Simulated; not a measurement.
# Ru3B2Tb, PBE: a self-consistent calculation at fixed positions

Program: an electronic-structure code (development build), plane waves with its own PAW datasets. The cell is a known structure type with other elements put in, at an estimated volume. It was generated, and needn't be a real material.

## Input

Lengths are in Å, energies in eV and positions fractional. Keys for the starting density, mixing and convergence are left out.

```yaml
crystal:
  lattice:
    - [5.428509, 0.0, 0.0]
    - [-2.714254, 4.701228, 0.0]
    - [0.0, 0.0, 3.014747]
  atoms:
    - { symbol: Ru, position: [0.5, 0.0, 0.5] }
    - { symbol: Ru, position: [0.5, 0.5, 0.5] }
    - { symbol: Ru, position: [0.0, 0.5, 0.5] }
    - { symbol: B, position: [0.3333, 0.6667, 0.0] }
    - { symbol: B, position: [0.6666, 0.3333, 0.0] }
    - { symbol: Tb, position: [0.0, 0.0, 0.0] }
kpoints:
  mp_grid: { grid: [4, 4, 6], shift: [0.0, 0.0, 0.0] }
magnetization:
  spin_polarized: false
scf:
  occupations: { method: fermi_dirac }
  lower_state_search: "off"
hamiltonian:
  pseudopotentials: { kind: paw }
  xc: pbe
basis:
  ecutwfc: 420
```

## Result

- Free energy: -27889.2134 eV per cell, -4648.2022 eV per atom (its zero depends on the PAW datasets)
- Energy extrapolated to zero smearing: -27888.8219 eV per cell
- Valence electrons: 73
- k-points at the start of the run: 28
- Spin: not polarised

Electrons near each atom are the smooth valence density's integral over a sphere (radii in Å: Ru 1.40, B 1.15, Tb 1.40). The spheres may overlap, only waves up to 11 Å⁻¹ are summed, and the values aren't ionic charges.

| Atom | Electrons |
|---|---|
| Ru 1 | 15.58 |
| Ru 2 | 15.58 |
| Ru 3 | 15.58 |
| B 4 | 3.23 |
| B 5 | 3.23 |
| Tb 6 | 17.01 |

Long-wave Fourier components of the smooth valence density, as its integral over the cell times exp(-iG·r), in electrons:

| h k l | d, Å | Re | Im |
|---|---|---|---|
| 0 1 0 | 4.701 | 0.07 | 0.00 |
| 1 0 0 | 4.701 | 0.07 | 0.00 |
| 1 -1 0 | 4.701 | 0.07 | 0.00 |
| 0 0 1 | 3.015 | -14.6 | 0.00 |
| 1 -2 0 | 2.714 | 4.12 | 0.00 |
| 1 1 0 | 2.714 | 4.12 | 0.00 |
| 2 -1 0 | 2.714 | 4.12 | 0.00 |
| 0 1 1 | 2.538 | 17.1 | 0.00 |
| 0 1 -1 | 2.538 | 17.1 | 0.00 |
| 1 0 1 | 2.538 | 17.1 | 0.00 |
| 1 0 -1 | 2.538 | 17.1 | 0.00 |
| 1 -1 1 | 2.538 | 17.1 | 0.00 |
| 1 -1 -1 | 2.538 | 17.1 | 0.00 |
| 0 2 0 | 2.351 | 30.4 | 0.00 |

This state isn't known to be the ground state.
